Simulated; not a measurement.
# Os3BGe8, PBE: a self-consistent calculation at fixed positions

Program: an electronic-structure code (development build), plane waves with its own PAW datasets. The cell is a crystal's, with a point defect. It was generated, and needn't be a real material.

## Input

Lengths are in Å, energies in eV and positions fractional. Keys for the starting density, mixing and convergence are left out.

```yaml
crystal:
  lattice:
    - [-4.084224, 4.682535, 4.367543]
    - [-0.024067, -2.337377, 4.340649]
    - [4.113558, 2.370922, -0.004499]
  atoms:
    - { symbol: Os, position: [0.008887, 0.992472, 0.999487] }
    - { symbol: Os, position: [0.491557, 0.47141, 0.45267] }
    - { symbol: Os, position: [0.10099, 0.394411, 0.63936] }
    - { symbol: B, position: [0.617358, 0.872004, 0.072119] }
    - { symbol: Ge, position: [0.349232, 0.664593, 0.027333] }
    - { symbol: Ge, position: [0.846888, 0.194143, 0.501801] }
    - { symbol: Ge, position: [0.136667, 0.872744, 0.520752] }
    - { symbol: Ge, position: [0.698994, 0.297775, 0.051448] }
    - { symbol: Ge, position: [0.308518, 0.188916, 0.146268] }
    - { symbol: Ge, position: [0.810882, 0.724417, 0.625171] }
    - { symbol: Ge, position: [0.485871, 0.006863, 0.628998] }
    - { symbol: Ge, position: [0.996839, 0.517792, 0.126981] }
kpoints:
  mp_grid: { grid: [3, 4, 4], shift: [0.0, 0.0, 0.5] }
magnetization:
  spin_polarized: false
scf:
  occupations: { method: fermi_dirac }
  lower_state_search: "off"
hamiltonian:
  pseudopotentials: { kind: paw }
  xc: pbe
basis:
  ecutwfc: 420
```

## Result

- Free energy: -68658.6226 eV per cell, -5721.5519 eV per atom (its zero depends on the PAW datasets)
- Energy extrapolated to zero smearing: -68658.5143 eV per cell
- Valence electrons: 163
- k-points at the start of the run: 24
- Spin: not polarised

Electrons near each atom are the smooth valence density's integral over a sphere (radii in Å: Os 1.40, B 1.15, Ge 1.40). The spheres may overlap, only waves up to 11 Å⁻¹ are summed, and the values aren't ionic charges.

| Atom | Electrons |
|---|---|
| Os 1 | 15.30 |
| Os 2 | 15.11 |
| Os 3 | 15.32 |
| B 4 | 2.46 |
| Ge 5 | 13.29 |
| Ge 6 | 13.72 |
| Ge 7 | 13.50 |
| Ge 8 | 13.35 |
| Ge 9 | 13.57 |
| Ge 10 | 13.46 |
| Ge 11 | 13.19 |
| Ge 12 | 13.56 |

Long-wave Fourier components of the smooth valence density, as its integral over the cell times exp(-iG·r), in electrons:

| h k l | d, Å | Re | Im |
|---|---|---|---|
| 1 0 0 | 7.368 | 14.1 | -6.69 |
| 0 1 0 | 4.700 | -2.88 | -10.0 |
| 0 0 1 | 4.578 | -7.22 | 0.01 |
| 1 1 0 | 4.346 | 9.62 | 0.72 |
| 1 0 -1 | 4.100 | 8.37 | -11.6 |
| 1 0 1 | 3.707 | -4.36 | -2.56 |
| 0 1 -1 | 3.702 | 8.74 | -12.7 |
| 2 0 0 | 3.684 | 13.4 | 7.98 |
| 1 1 -1 | 3.676 | 6.48 | 12.9 |
| 1 -1 0 | 3.665 | -5.64 | -4.22 |
| 2 1 0 | 3.203 | -5.02 | 4.79 |
| 2 0 -1 | 3.041 | -13.0 | 1.82 |
| 1 -1 1 | 3.032 | -11.9 | -1.31 |
| 2 1 -1 | 2.990 | -16.5 | 4.74 |

This state isn't known to be the ground state.
